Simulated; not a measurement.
# Li4H4S, PBE: a self-consistent calculation at fixed positions

Program: an electronic-structure code (development build), plane waves with its own PAW datasets. The cell is a known structure type with other elements put in, at an estimated volume. It was generated, and needn't be a real material.

## Input

Lengths are in Å, energies in eV and positions fractional. Keys for the starting density, mixing and convergence are left out.

```yaml
crystal:
  lattice:
    - [0.0, 0.0, 4.184733]
    - [3.224269, -3.224269, 2.092367]
    - [3.224269, 3.224269, -2.092367]
  atoms:
    - { symbol: Li, position: [0.211, 0.184, 0.606] }
    - { symbol: Li, position: [0.395, 0.394, 0.184] }
    - { symbol: Li, position: [0.789, 0.816, 0.394] }
    - { symbol: Li, position: [0.605, 0.606, 0.816] }
    - { symbol: H, position: [0.292, 0.774, 0.358] }
    - { symbol: H, position: [0.066, 0.642, 0.774] }
    - { symbol: H, position: [0.708, 0.226, 0.642] }
    - { symbol: H, position: [0.934, 0.358, 0.226] }
    - { symbol: S, position: [0.0, 0.0, 0.0] }
kpoints:
  mp_grid: { grid: [5, 4, 4], shift: [0.5, 0.5, 0.5] }
magnetization:
  spin_polarized: false
scf:
  occupations: { method: fermi_dirac }
  lower_state_search: "off"
hamiltonian:
  pseudopotentials: { kind: paw }
  xc: pbe
basis:
  ecutwfc: 420
```

## Result

- Free energy: -1784.4809 eV per cell, -198.2757 eV per atom (its zero depends on the PAW datasets)
- Energy extrapolated to zero smearing: -1784.4421 eV per cell
- Valence electrons: 22
- k-points at the start of the run: 40
- Spin: not polarised

Electrons near each atom are the smooth valence density's integral over a sphere (radii in Å: Li 1.40, H 0.66, S 1.32). The spheres may overlap, only waves up to 11 Å⁻¹ are summed, and the values aren't ionic charges.

| Atom | Electrons |
|---|---|
| Li 1 | 2.73 |
| Li 2 | 2.73 |
| Li 3 | 2.73 |
| Li 4 | 2.73 |
| H 5 | 0.62 |
| H 6 | 0.62 |
| H 7 | 0.62 |
| H 8 | 0.62 |
| S 9 | 5.25 |

Long-wave Fourier components of the smooth valence density, as its integral over the cell times exp(-iG·r), in electrons:

| h k l | d, Å | Re | Im |
|---|---|---|---|
| 0 0 1 | 4.560 | 1.43 | 0.00 |
| 0 1 0 | 4.560 | 1.43 | 0.00 |
| 1 1 -1 | 3.510 | 2.11 | 0.00 |
| 1 0 -1 | 3.510 | 2.11 | 0.00 |
| 1 1 0 | 3.510 | 2.11 | 0.00 |
| 1 0 0 | 3.510 | 2.11 | 0.00 |
| 0 1 1 | 3.224 | 0.36 | 0.00 |
| 0 1 -1 | 3.224 | 0.36 | 0.00 |
| 1 0 -2 | 2.375 | 5.82 | 0.00 |
| 1 1 1 | 2.375 | 5.83 | 0.00 |
| 1 2 -1 | 2.375 | 5.83 | 0.00 |
| 1 -1 0 | 2.375 | 5.83 | 0.00 |
| 0 0 2 | 2.280 | -1.15 | 0.00 |
| 0 2 0 | 2.280 | -1.15 | 0.00 |

This state isn't known to be the ground state.
